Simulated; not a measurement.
# O7Mo2Ta2Ce, r2SCAN +U: a self-consistent calculation at fixed positions

Program: an electronic-structure code (development build), plane waves with its own PAW datasets. The cell is a known structure type with other elements put in, at an estimated volume. It was generated, and needn't be a real material.

## Input

Lengths are in Å, energies in eV and positions fractional. Keys for the starting density, mixing and convergence are left out.

```yaml
crystal:
  lattice:
    - [0.0, 4.013618, 0.0]
    - [4.013618, 0.0, 0.0]
    - [2.006809, 2.006809, -9.759995]
  atoms:
    - { symbol: O, position: [0.288, 0.288, 0.424] }
    - { symbol: O, position: [0.712, 0.712, 0.576] }
    - { symbol: O, position: [0.5, 0.5, 0.0] }
    - { symbol: Mo, position: [0.75, 0.25, 0.5] }
    - { symbol: Mo, position: [0.25, 0.75, 0.5] }
    - { symbol: O, position: [0.598, 0.098, 0.804] }
    - { symbol: O, position: [0.098, 0.598, 0.804] }
    - { symbol: O, position: [0.402, 0.902, 0.196] }
    - { symbol: O, position: [0.902, 0.402, 0.196] }
    - { symbol: Ta, position: [0.3872, 0.3872, 0.2256] }
    - { symbol: Ta, position: [0.6128, 0.6128, 0.7744] }
    - { symbol: Ce, position: [0.0, 0.0, 0.0] }
kpoints:
  mp_grid: { grid: [5, 5, 2], shift: [0.5, 0.5, 0.5] }
magnetization:
  spin_polarized: false
scf:
  occupations: { method: fermi_dirac }
hamiltonian:
  pseudopotentials: { kind: paw }
  xc: r2scan
  hubbard:
    projectors: all-electron-ortho-atomic
    sites: [{ species: Ta, l: d, u_eff: 4.48 }]
basis:
  ecutwfc: 500
```

## Result

- Free energy: -40389.3974 eV per cell, -3365.7831 eV per atom (its zero depends on the PAW datasets)
- Energy extrapolated to zero smearing: -40389.1667 eV per cell
- Valence electrons: 108
- k-points at the start of the run: 15
- Spin: not polarised

Electrons near each atom are the smooth valence density's integral over a sphere (radii in Å: O 0.95, Mo 1.40, Ta 1.40, Ce 1.40). The spheres may overlap, only waves up to 11 Å⁻¹ are summed, and the values aren't ionic charges.

| Atom | Electrons |
|---|---|
| O 1 | 5.91 |
| O 2 | 5.91 |
| O 3 | 5.73 |
| Mo 4 | 12.87 |
| Mo 5 | 12.87 |
| O 6 | 5.80 |
| O 7 | 5.80 |
| O 8 | 5.80 |
| O 9 | 5.80 |
| Ta 10 | 11.53 |
| Ta 11 | 11.53 |
| Ce 12 | 9.18 |

Eigenvalues of the Hubbard occupation matrices (for one spin):

- Ta 10 5d: 0.23 0.23 0.30 0.31 0.34
- Ta 11 5d: 0.23 0.23 0.30 0.31 0.34

Long-wave Fourier components of the smooth valence density, as its integral over the cell times exp(-iG·r), in electrons:

| h k l | d, Å | Re | Im |
|---|---|---|---|
| 0 0 1 | 9.760 | -8.54 | 0.00 |
| 0 0 2 | 4.880 | 6.33 | 0.00 |
| 0 1 0 | 3.931 | -13.4 | 0.00 |
| 0 1 1 | 3.931 | -13.4 | 0.00 |
| 1 0 0 | 3.931 | -13.4 | 0.00 |
| 1 0 1 | 3.931 | -13.4 | 0.00 |
| 0 1 2 | 3.416 | 14.5 | 0.00 |
| 0 1 -1 | 3.416 | 14.5 | 0.00 |
| 1 0 2 | 3.416 | 14.5 | 0.00 |
| 1 0 -1 | 3.416 | 14.5 | 0.00 |
| 0 0 3 | 3.253 | -30.1 | 0.00 |
| 1 1 1 | 2.838 | -3.18 | 0.00 |
| 1 -1 0 | 2.838 | -3.18 | 0.00 |
| 0 1 3 | 2.799 | 2.72 | 0.00 |

This state isn't known to be the ground state.
